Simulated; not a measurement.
# CCl4, HSE06: a self-consistent calculation at fixed positions

Program: an electronic-structure code (development build), plane waves with its own PAW datasets. The system is an isolated atom, molecule or cluster in a periodic box.

## Input

Lengths are in Å, energies in eV and positions fractional. Keys for the starting density, mixing and convergence are left out.

```yaml
crystal:
  lattice:
    - [14.641149, 0.0, 0.0]
    - [0.0, 14.50889, 0.0]
    - [0.0, 0.0, 14.544147]
  atoms:
    - { symbol: C, position: [0.506041832, 0.522467905, 0.515063806] }
    - { symbol: Cl, position: [0.475473956, 0.578533249, 0.410663543] }
    - { symbol: Cl, position: [0.548486957, 0.411661462, 0.489764553] }
    - { symbol: Cl, position: [0.592057232, 0.588338538, 0.571673108] }
    - { symbol: Cl, position: [0.407942768, 0.513722429, 0.589336457] }
kpoints:
  mp_grid: { grid: [1, 1, 1], shift: [0, 0, 0] }
magnetization:
  spin_polarized: false
scf:
  occupations: { method: fermi_dirac }
hamiltonian:
  pseudopotentials: { kind: paw }
  xc: hse06
basis:
  ecutwfc: 420
```

## Result

- Free energy: -4572.0932 eV per cell, -914.4186 eV per atom (its zero depends on the PAW datasets)
- Valence electrons: 32
- k-points at the start of the run: 1
- Spin: not polarised

Electrons near each atom are the smooth valence density's integral over a sphere (radii in Å: C 1.06, Cl 1.28). The spheres may overlap, only waves up to 11 Å⁻¹ are summed, and the values aren't ionic charges.

| Atom | Electrons |
|---|---|
| C 1 | 4.12 |
| Cl 2 | 6.33 |
| Cl 3 | 6.35 |
| Cl 4 | 6.33 |
| Cl 5 | 6.31 |

Long-wave Fourier components of the smooth valence density, as its integral over the cell times exp(-iG·r), in electrons:

| h k l | d, Å | Re | Im |
|---|---|---|---|
| 1 0 0 | 14.641 | -28.4 | 1.13 |
| 0 0 1 | 14.544 | -28.2 | 2.88 |
| 0 1 0 | 14.509 | -28.1 | 4.34 |
| 1 0 1 | 10.318 | 25.1 | -3.28 |
| 1 0 -1 | 10.318 | 25.2 | 0.42 |
| 1 1 0 | 10.306 | 24.9 | -4.10 |
| 1 -1 0 | 10.306 | 25.0 | 3.26 |
| 0 1 1 | 10.272 | 24.3 | -6.14 |
| 0 1 -1 | 10.272 | 25.2 | -0.50 |
| 1 1 1 | 8.409 | -22.0 | 4.48 |
| 1 1 -1 | 8.409 | -22.0 | 2.58 |
| 1 -1 1 | 8.409 | -22.4 | 0.77 |
| 1 -1 -1 | 8.409 | -21.7 | -4.82 |
| 2 0 0 | 7.321 | 19.5 | -1.91 |

This state isn't known to be the ground state.
